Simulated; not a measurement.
# PrSi2Au2, PBEsol with spin-orbit coupling: a self-consistent calculation at fixed positions

Program: an electronic-structure code (development build), plane waves with its own PAW datasets. The cell is strained, with displaced atoms. It was generated, and needn't be a real material.

## Input

Lengths are in Å, energies in eV and positions fractional. Keys for the starting density, mixing and convergence are left out.

```yaml
crystal:
  lattice:
    - [-0.006979, 4.263223, 0.014412]
    - [4.30823, -0.006979, 0.013986]
    - [2.134065, 2.111057, -5.070258]
  atoms:
    - { symbol: Pr, position: [0.002417, 0.059425, 0.982191], spin: 2, spin_axis: [0.36218, 0.35828, -0.8605] }
    - { symbol: Si, position: [0.34721, 0.376868, 0.204739] }
    - { symbol: Si, position: [0.615577, 0.604868, 0.754952] }
    - { symbol: Au, position: [0.7432, 0.309747, 0.463008] }
    - { symbol: Au, position: [0.223524, 0.714796, 0.501872] }
kpoints:
  mp_grid: { grid: [5, 5, 4], shift: [0.5, 0.0, 0.5] }
magnetization:
  noncollinear: true
  spin_orbit: true
scf:
  occupations: { method: fermi_dirac }
hamiltonian:
  pseudopotentials: { kind: paw_fr }
  xc: pbesol
basis:
  ecutwfc: 420
```

## Result

- Free energy: -34181.5435 eV per cell, -6836.3087 eV per atom (its zero depends on the PAW datasets)
- Energy extrapolated to zero smearing: -34181.4182 eV per cell
- Valence electrons: 59
- k-points at the start of the run: 100
- Spin: spinor wavefunctions
- Total spin moment of the cell: about (0.9, -0.1, -1.8) μB

Electrons near each atom are the smooth valence density's integral over a sphere (radii in Å: Pr 1.40, Si 1.40, Au 1.40). The spheres may overlap, only waves up to 11 Å⁻¹ are summed, and the values aren't ionic charges. The spin moments are the program's own, under a smooth weight round each atom that overlaps its neighbours', so an atom can show some of a neighbour's spin and they needn't add up to the total.

| Atom | Electrons | Spin moment (x, y, z), μB |
|---|---|---|
| Pr 1 | 10.46 | 0.81, -0.13, -1.58 |
| Si 2 | 3.64 | 0.00, 0.00, 0.00 |
| Si 3 | 3.71 | 0.00, 0.00, 0.00 |
| Au 4 | 18.10 | 0.00, 0.00, 0.00 |
| Au 5 | 18.09 | 0.00, 0.00, 0.00 |

Long-wave Fourier components of the smooth valence density, as its integral over the cell times exp(-iG·r), in electrons:

| h k l | d, Å | Re | Im |
|---|---|---|---|
| 0 0 1 | 5.084 | -21.1 | -2.31 |
| 0 1 0 | 3.976 | -4.05 | -2.41 |
| 0 1 1 | 3.958 | 9.51 | -2.43 |
| 1 0 0 | 3.941 | 6.91 | -0.25 |
| 1 0 1 | 3.922 | 6.18 | 0.31 |
| 1 -1 0 | 3.035 | -15.1 | -2.04 |
| 1 1 1 | 3.025 | -15.2 | -4.04 |
| 0 1 -1 | 2.672 | 13.2 | -3.81 |
| 1 0 -1 | 2.662 | 1.60 | -0.58 |
| 0 1 2 | 2.655 | 4.09 | -0.65 |
| 1 0 2 | 2.644 | 1.36 | -0.09 |
| 1 1 0 | 2.611 | 23.1 | -1.17 |
| 1 -1 -1 | 2.606 | 24.5 | 2.53 |
| 1 -1 1 | 2.606 | 22.5 | 7.54 |

This state isn't known to be the ground state. An open f shell has many self-consistent states, and a run often ends in a higher one.
